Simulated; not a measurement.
# Cu2SrSb2, a composed functional: a self-consistent calculation at fixed positions

Program: an electronic-structure code (development build), plane waves with its own PAW datasets. The cell is a known structure type with other elements put in, at an estimated volume. It was generated, and needn't be a real material.

## Input

Lengths are in Å, energies in eV and positions fractional. Keys for the starting density, mixing and convergence are left out.

```yaml
crystal:
  lattice:
    - [2.237751, 3.875894, 0.0]
    - [-2.237751, 3.875894, 0.0]
    - [0.0, 0.0, 7.673995]
  atoms:
    - { symbol: Cu, position: [0.3333, 0.3334, 0.6311] }
    - { symbol: Cu, position: [0.6667, 0.6666, 0.3689] }
    - { symbol: Sr, position: [0.0, 0.0, 0.0] }
    - { symbol: Sb, position: [0.3333, 0.3334, 0.2688] }
    - { symbol: Sb, position: [0.6667, 0.6666, 0.7312] }
kpoints:
  mp_grid: { grid: [3, 3, 2], shift: [0, 0, 0] }
magnetization:
  spin_polarized: false
scf:
  occupations: { method: fermi_dirac }
hamiltonian:
  pseudopotentials: { kind: paw }
  xc: { preset: r2scan0, exx: 0.278 }
basis:
  ecutwfc: 500
```

## Result

The hybrid ran on the mesh above. Its free energy and density were then corrected to a 5×5×3 mesh, by adding the change that an r2SCAN run showed between the two meshes.

- Free energy: -29812.1394 eV per cell, -5962.4279 eV per atom (its zero depends on the PAW datasets)
- Valence electrons: 78
- k-points at the start of the run: 8
- Spin: not polarised

Electrons near each atom are the smooth valence density's integral over a sphere (radii in Å: Cu 1.40, Sr 1.40, Sb 1.40). The spheres may overlap, only waves up to 11 Å⁻¹ are summed, and the values aren't ionic charges.

| Atom | Electrons |
|---|---|
| Cu 1 | 18.36 |
| Cu 2 | 18.36 |
| Sr 3 | 8.03 |
| Sb 4 | 13.14 |
| Sb 5 | 13.14 |

Long-wave Fourier components of the smooth valence density, as its integral over the cell times exp(-iG·r), in electrons:

| h k l | d, Å | Re | Im |
|---|---|---|---|
| 0 0 1 | 7.674 | -19.4 | 0.00 |
| 0 1 0 | 3.876 | -20.8 | 0.00 |
| 1 0 0 | 3.876 | -20.8 | 0.00 |
| 1 1 0 | 3.876 | -20.8 | 0.00 |
| 0 0 2 | 3.837 | -17.2 | 0.00 |
| 0 1 1 | 3.460 | 19.6 | 0.00 |
| 0 1 -1 | 3.460 | 14.3 | 0.00 |
| 1 1 1 | 3.460 | 14.3 | 0.00 |
| 1 1 -1 | 3.460 | 19.6 | 0.00 |
| 1 0 1 | 3.460 | 19.6 | 0.00 |
| 1 0 -1 | 3.460 | 14.3 | 0.00 |
| 0 1 2 | 2.727 | -7.74 | 0.00 |
| 0 1 -2 | 2.727 | 34.0 | 0.00 |
| 1 0 2 | 2.727 | -7.75 | 0.00 |

This state isn't known to be the ground state.
